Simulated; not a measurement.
# MnRh2Sn, r2SCAN: a self-consistent calculation at fixed positions

Program: an electronic-structure code (development build), plane waves with its own PAW datasets. The cell matches entry 1522970 of the Crystallography Open Database, at 0.970 times its volume per atom.

## Input

Lengths are in Å, energies in eV and positions fractional. Keys for the starting density, mixing and convergence are left out.

```yaml
crystal:
  lattice:
    - [0.0, 3.09479339, 3.09479339]
    - [3.09479339, 0.0, 3.09479339]
    - [3.09479339, 3.09479339, 0.0]
  atoms:
    - { symbol: Mn, position: [0.0, 0.0, 0.0] }
    - { symbol: Rh, position: [0.25, 0.25, 0.25] }
    - { symbol: Rh, position: [0.75, 0.75, 0.75] }
    - { symbol: Sn, position: [0.5, 0.5, 0.5] }
kpoints:
  mp_grid: { grid: [5, 5, 5], shift: [0.0, 0.0, 0.0] }
magnetization:
  spin_polarized: false
scf:
  occupations: { method: fermi_dirac }
  lower_state_search: "off"
hamiltonian:
  pseudopotentials: { kind: paw }
  xc: r2scan
basis:
  ecutwfc: 500
```

## Result

- Free energy: -22772.4765 eV per cell, -5693.1191 eV per atom (its zero depends on the PAW datasets)
- Energy extrapolated to zero smearing: -22772.3180 eV per cell
- Valence electrons: 63
- k-points at the start of the run: 10
- Spin: not polarised

Electrons near each atom are the smooth valence density's integral over a sphere (radii in Å: Mn 1.40, Rh 1.40, Sn 1.40). The spheres may overlap, only waves up to 11 Å⁻¹ are summed, and the values aren't ionic charges.

| Atom | Electrons |
|---|---|
| Mn 1 | 14.51 |
| Rh 2 | 16.42 |
| Rh 3 | 16.42 |
| Sn 4 | 12.55 |

Long-wave Fourier components of the smooth valence density, as its integral over the cell times exp(-iG·r), in electrons:

| h k l | d, Å | Re | Im |
|---|---|---|---|
| 0 0 1 | 3.574 | 2.14 | 0.00 |
| 0 1 0 | 3.574 | 2.14 | 0.00 |
| 1 0 0 | 3.574 | 2.14 | 0.00 |
| 1 1 1 | 3.574 | 2.14 | 0.00 |
| 0 1 1 | 3.095 | -3.07 | 0.00 |
| 1 0 1 | 3.095 | -3.07 | 0.00 |
| 1 1 0 | 3.095 | -3.07 | 0.00 |
| 1 2 1 | 2.188 | 29.2 | 0.00 |
| 2 1 1 | 2.188 | 29.2 | 0.00 |
| 0 1 -1 | 2.188 | 29.2 | 0.00 |
| 1 0 -1 | 2.188 | 29.2 | 0.00 |
| 1 1 2 | 2.188 | 29.2 | 0.00 |
| 1 -1 0 | 2.188 | 29.2 | 0.00 |
| 0 1 2 | 1.866 | 2.21 | 0.00 |

This state isn't known to be the ground state.
